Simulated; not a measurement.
# B2La5N6, r2SCAN: a self-consistent calculation at fixed positions

Program: an electronic-structure code (development build), plane waves with its own PAW datasets. The cell is strained, with displaced atoms. It was generated, and needn't be a real material.

## Input

Lengths are in Å, energies in eV and positions fractional. Keys for the starting density, mixing and convergence are left out.

```yaml
crystal:
  lattice:
    - [0.063167, 3.774118, -0.026334]
    - [6.236038, -1.77912, 0.035648]
    - [2.468793, 0.105505, -8.630824]
  atoms:
    - { symbol: B, position: [0.923248, 0.884384, 0.582528] }
    - { symbol: B, position: [0.025458, 0.100459, 0.417056] }
    - { symbol: La, position: [0.388132, 0.742342, 0.371481] }
    - { symbol: La, position: [0.592637, 0.244357, 0.627667] }
    - { symbol: La, position: [0.327887, 0.619347, 0.824049] }
    - { symbol: La, position: [0.666357, 0.363135, 0.183472] }
    - { symbol: "N", position: [0.028538, 0.057787, 0.268459] }
    - { symbol: "N", position: [0.964966, 0.940742, 0.738499] }
    - { symbol: "N", position: [0.351384, 0.698349, 0.079326] }
    - { symbol: "N", position: [0.633852, 0.302962, 0.923354] }
    - { symbol: La, position: [0.024408, 0.002233, 0.003572] }
    - { symbol: "N", position: [0.176556, 0.362084, 0.42561] }
    - { symbol: "N", position: [0.822002, 0.656658, 0.583957] }
kpoints:
  mp_grid: { grid: [5, 3, 2], shift: [0.5, 0.0, 0.0] }
magnetization:
  spin_polarized: false
scf:
  occupations: { method: fermi_dirac }
  lower_state_search: "off"
hamiltonian:
  pseudopotentials: { kind: paw }
  xc: r2scan
basis:
  ecutwfc: 500
```

## Result

- Free energy: -33964.5738 eV per cell, -2612.6595 eV per atom (its zero depends on the PAW datasets)
- Energy extrapolated to zero smearing: -33964.5521 eV per cell
- Valence electrons: 91
- k-points at the start of the run: 16
- Spin: not polarised

Electrons near each atom are the smooth valence density's integral over a sphere (radii in Å: B 1.15, La 1.40, N 1.02). The spheres may overlap, only waves up to 11 Å⁻¹ are summed, and the values aren't ionic charges.

| Atom | Electrons |
|---|---|
| B 1 | 4.04 |
| B 2 | 3.79 |
| La 3 | 8.31 |
| La 4 | 8.25 |
| La 5 | 8.24 |
| La 6 | 8.24 |
| N 7 | 5.11 |
| N 8 | 4.99 |
| N 9 | 4.75 |
| N 10 | 4.78 |
| La 11 | 8.29 |
| N 12 | 4.94 |
| N 13 | 5.08 |

Long-wave Fourier components of the smooth valence density, as the integral over the cell of the density times exp(-iG·r), in electrons:

| h k l | d, Å | Re | Im |
|---|---|---|---|
| 0 0 1 | 8.639 | -1.06 | -0.24 |
| 0 1 0 | 6.030 | 0.64 | -0.16 |
| 0 1 1 | 5.727 | -1.50 | -0.53 |
| 0 1 -1 | 4.415 | 4.16 | -0.22 |
| 0 0 2 | 4.319 | 1.14 | 0.13 |
| 0 1 2 | 4.073 | -3.06 | -0.94 |
| 1 0 0 | 3.630 | 1.05 | -0.94 |
| 1 -1 0 | 3.571 | 6.24 | -0.24 |
| 1 0 1 | 3.467 | -7.17 | -1.47 |
| 1 -1 -1 | 3.381 | -7.85 | -2.14 |
| 1 0 -1 | 3.238 | 2.22 | -0.86 |
| 1 -1 1 | 3.225 | 3.01 | -0.22 |
| 0 1 -2 | 3.132 | -0.23 | 0.87 |
| 0 2 1 | 3.122 | 8.28 | 0.20 |

This state isn't known to be the ground state.
